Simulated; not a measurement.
# Tl3Yb3Pd3, PBE: a self-consistent calculation at fixed positions

Program: an electronic-structure code (development build), plane waves with its own PAW datasets. The cell is a known structure type with other elements put in, then strained and with its atoms displaced. It was generated, and needn't be a real material.

## Input

Lengths are in Å, energies in eV and positions fractional. Keys for the starting density, mixing and convergence are left out.

```yaml
crystal:
  lattice:
    - [7.940328, -0.006989, -0.013784]
    - [-3.976216, 6.877509, 0.016752]
    - [-0.006608, 0.005458, 3.811282]
  atoms:
    - { symbol: Tl, position: [0.251218, 0.996896, 0.002838] }
    - { symbol: Tl, position: [0.747031, 0.745584, 0.020983] }
    - { symbol: Tl, position: [0.008269, 0.254423, 0.010868] }
    - { symbol: Yb, position: [0.596943, 0.012598, 0.498929] }
    - { symbol: Yb, position: [0.411351, 0.396908, 0.488583] }
    - { symbol: Yb, position: [0.991066, 0.58686, 0.545633] }
    - { symbol: Pd, position: [0.338233, 0.658256, 0.978733] }
    - { symbol: Pd, position: [0.671055, 0.326243, 0.9731] }
    - { symbol: Pd, position: [0.00957, 0.009819, 0.507825] }
kpoints:
  mp_grid: { grid: [3, 3, 5], shift: [0.0, 0.0, 0.0] }
magnetization:
  spin_polarized: false
scf:
  occupations: { method: fermi_dirac }
  lower_state_search: "off"
hamiltonian:
  pseudopotentials: { kind: paw }
  xc: pbe
basis:
  ecutwfc: 420
```

## Result

- Free energy: -96641.0775 eV per cell, -10737.8975 eV per atom (its zero depends on the PAW datasets)
- Energy extrapolated to zero smearing: -96640.8718 eV per cell
- Valence electrons: 165
- k-points at the start of the run: 23
- Spin: not polarised

Electrons near each atom are the smooth valence density's integral over a sphere (radii in Å: Tl 1.40, Yb 1.40, Pd 1.40). The spheres may overlap, only waves up to 11 Å⁻¹ are summed, and the values aren't ionic charges.

| Atom | Electrons |
|---|---|
| Tl 1 | 11.41 |
| Tl 2 | 11.38 |
| Tl 3 | 11.42 |
| Yb 4 | 22.00 |
| Yb 5 | 22.00 |
| Yb 6 | 22.00 |
| Pd 7 | 17.22 |
| Pd 8 | 17.30 |
| Pd 9 | 17.40 |

Long-wave Fourier components of the smooth valence density, as its integral over the cell times exp(-iG·r), in electrons:

| h k l | d, Å | Re | Im |
|---|---|---|---|
| 1 -1 0 | 6.881 | -3.65 | -2.11 |
| 0 1 0 | 6.874 | -3.81 | -5.18 |
| 1 0 0 | 6.871 | -3.76 | 1.07 |
| 1 -2 0 | 3.972 | 8.85 | 17.7 |
| 2 -1 0 | 3.970 | 9.56 | -22.9 |
| 1 1 0 | 3.966 | 7.85 | 19.2 |
| 0 0 1 | 3.811 | -15.7 | 6.74 |
| 2 -2 0 | 3.441 | 24.4 | 0.63 |
| 0 2 0 | 3.437 | 22.6 | -3.99 |
| 2 0 0 | 3.435 | 23.5 | -0.52 |
| 1 -1 -1 | 3.340 | -9.26 | 10.7 |
| 0 1 1 | 3.337 | -9.48 | -1.20 |
| 1 0 -1 | 3.335 | -4.91 | -5.40 |
| 1 0 1 | 3.331 | -5.77 | 3.18 |

This state isn't known to be the ground state.
